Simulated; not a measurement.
# Ga, a composed functional: a self-consistent calculation at fixed positions

Program: an electronic-structure code (development build), plane waves with its own PAW datasets. The system is an isolated atom, molecule or cluster in a periodic box.

## Input

Lengths are in Å, energies in eV and positions fractional. Keys for the starting density, mixing and convergence are left out.

```yaml
crystal:
  lattice:
    - [10.424435, 0.0, 0.0]
    - [0.0, 10.997414, 0.0]
    - [0.0, 0.0, 10.649333]
  atoms:
    - { symbol: Ga, position: [0.201065, 0.709816, 0.096176] }
kpoints:
  mp_grid: { grid: [1, 1, 1], shift: [0.0, 0.0, 0.0] }
magnetization:
  spin_polarized: false
scf:
  occupations: { method: fermi_dirac }
  lower_state_search: "off"
hamiltonian:
  pseudopotentials: { kind: paw }
  xc: { exchange: { b88: 0.68, slater: 0.32 }, correlation: lyp }
basis:
  ecutwfc: 420
```

## Result

- Free energy: -3751.9269 eV per cell, -3751.9269 eV per atom (its zero depends on the PAW datasets)
- Energy extrapolated to zero smearing: -3751.7917 eV per cell
- Valence electrons: 13
- k-points at the start of the run: 1
- Spin: not polarised

Electrons near each atom are the smooth valence density's integral over a sphere (radii in Å: Ga 1.40). The spheres may overlap, only waves up to 11 Å⁻¹ are summed, and the values aren't ionic charges.

| Atom | Electrons |
|---|---|
| Ga 1 | 11.49 |

Long-wave Fourier components of the smooth valence density, as its integral over the cell times exp(-iG·r), in electrons:

| h k l | d, Å | Re | Im |
|---|---|---|---|
| 0 1 0 | 10.997 | -3.12 | 12.1 |
| 0 0 1 | 10.649 | 10.3 | -7.08 |
| 1 0 0 | 10.424 | 3.76 | -11.9 |
| 0 1 1 | 7.650 | 4.14 | 11.3 |
| 0 1 -1 | 7.650 | -9.08 | 7.87 |
| 1 1 0 | 7.566 | 10.2 | 6.37 |
| 1 -1 0 | 7.566 | -12.0 | -0.66 |
| 1 0 1 | 7.449 | -3.50 | -11.5 |
| 1 0 -1 | 7.449 | 9.47 | -7.33 |
| 1 1 1 | 6.168 | 11.6 | -0.51 |
| 1 1 -1 | 6.168 | 4.58 | 10.6 |
| 1 -1 1 | 6.168 | -9.88 | 6.05 |
| 1 -1 -1 | 6.168 | -9.16 | -7.10 |
| 0 2 0 | 5.499 | -9.88 | -5.46 |

This state isn't known to be the ground state.
